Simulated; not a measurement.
# CaMgP2O6, HSE06: a self-consistent calculation at fixed positions

Program: an electronic-structure code (development build), plane waves with its own PAW datasets. The cell is a known structure type with other elements put in, at an estimated volume. It was generated, and needn't be a real material.

## Input

Lengths are in Å, energies in eV and positions fractional. Keys for the starting density, mixing and convergence are left out.

```yaml
crystal:
  lattice:
    - [5.10779, 0.0, 0.0]
    - [-2.553895, 4.423478, 0.0]
    - [0.0, -2.948982, 5.678979]
  atoms:
    - { symbol: Ca, position: [0.0, 0.0, 0.0] }
    - { symbol: Mg, position: [0.5, 0.0, 0.5] }
    - { symbol: P, position: [0.243, 0.486, 0.729] }
    - { symbol: P, position: [0.757, 0.514, 0.271] }
    - { symbol: O, position: [0.4917, 0.4532, 0.7323] }
    - { symbol: O, position: [0.2791, 0.7708, 0.7323] }
    - { symbol: O, position: [0.9615, 0.2406, 0.7323] }
    - { symbol: O, position: [0.5083, 0.5468, 0.2677] }
    - { symbol: O, position: [0.7209, 0.2292, 0.2677] }
    - { symbol: O, position: [0.0385, 0.7594, 0.2677] }
kpoints:
  mp_grid: { grid: [3, 3, 2], shift: [0, 0, 0] }
magnetization:
  spin_polarized: false
scf:
  occupations: { method: fermi_dirac }
hamiltonian:
  pseudopotentials: { kind: paw }
  xc: hse06
basis:
  ecutwfc: 420
```

## Result

The hybrid ran on the mesh above. Its free energy and density were then corrected to a 4×5×3 mesh, by adding the change that a PBE run showed between the two meshes.

- Free energy: -8657.0531 eV per cell, -865.7053 eV per atom (its zero depends on the PAW datasets)
- Valence electrons: 66
- k-points at the start of the run: 10
- Spin: not polarised

Electrons near each atom are the smooth valence density's integral over a sphere (radii in Å: Ca 1.40, Mg 1.40, P 1.39, O 0.95). The spheres may overlap, only waves up to 11 Å⁻¹ are summed, and the values aren't ionic charges.

| Atom | Electrons |
|---|---|
| Ca 1 | 8.32 |
| Mg 2 | 8.98 |
| P 3 | 11.47 |
| P 4 | 11.47 |
| O 5 | 6.11 |
| O 6 | 6.11 |
| O 7 | 6.11 |
| O 8 | 6.11 |
| O 9 | 6.11 |
| O 10 | 6.11 |

Long-wave Fourier components of the smooth valence density, as its integral over the cell times exp(-iG·r), in electrons:

| h k l | d, Å | Re | Im |
|---|---|---|---|
| 0 0 1 | 5.679 | -5.30 | 0.00 |
| 0 1 -1 | 4.282 | -2.94 | 0.00 |
| 1 0 0 | 4.282 | -2.94 | 0.00 |
| 1 -1 0 | 4.282 | -2.95 | 0.00 |
| 0 1 0 | 3.926 | 1.59 | 0.00 |
| 1 0 -1 | 3.926 | 1.58 | 0.00 |
| 1 -1 1 | 3.926 | 1.58 | 0.00 |
| 0 1 -2 | 3.068 | 23.4 | 0.00 |
| 1 0 1 | 3.068 | 23.4 | 0.00 |
| 1 -1 -1 | 3.068 | 23.4 | 0.00 |
| 0 0 2 | 2.840 | -16.0 | 0.00 |
| 1 0 -2 | 2.699 | 2.10 | 0.00 |
| 1 -1 2 | 2.699 | 2.10 | 0.00 |
| 0 1 1 | 2.699 | 2.10 | 0.00 |

This state isn't known to be the ground state.
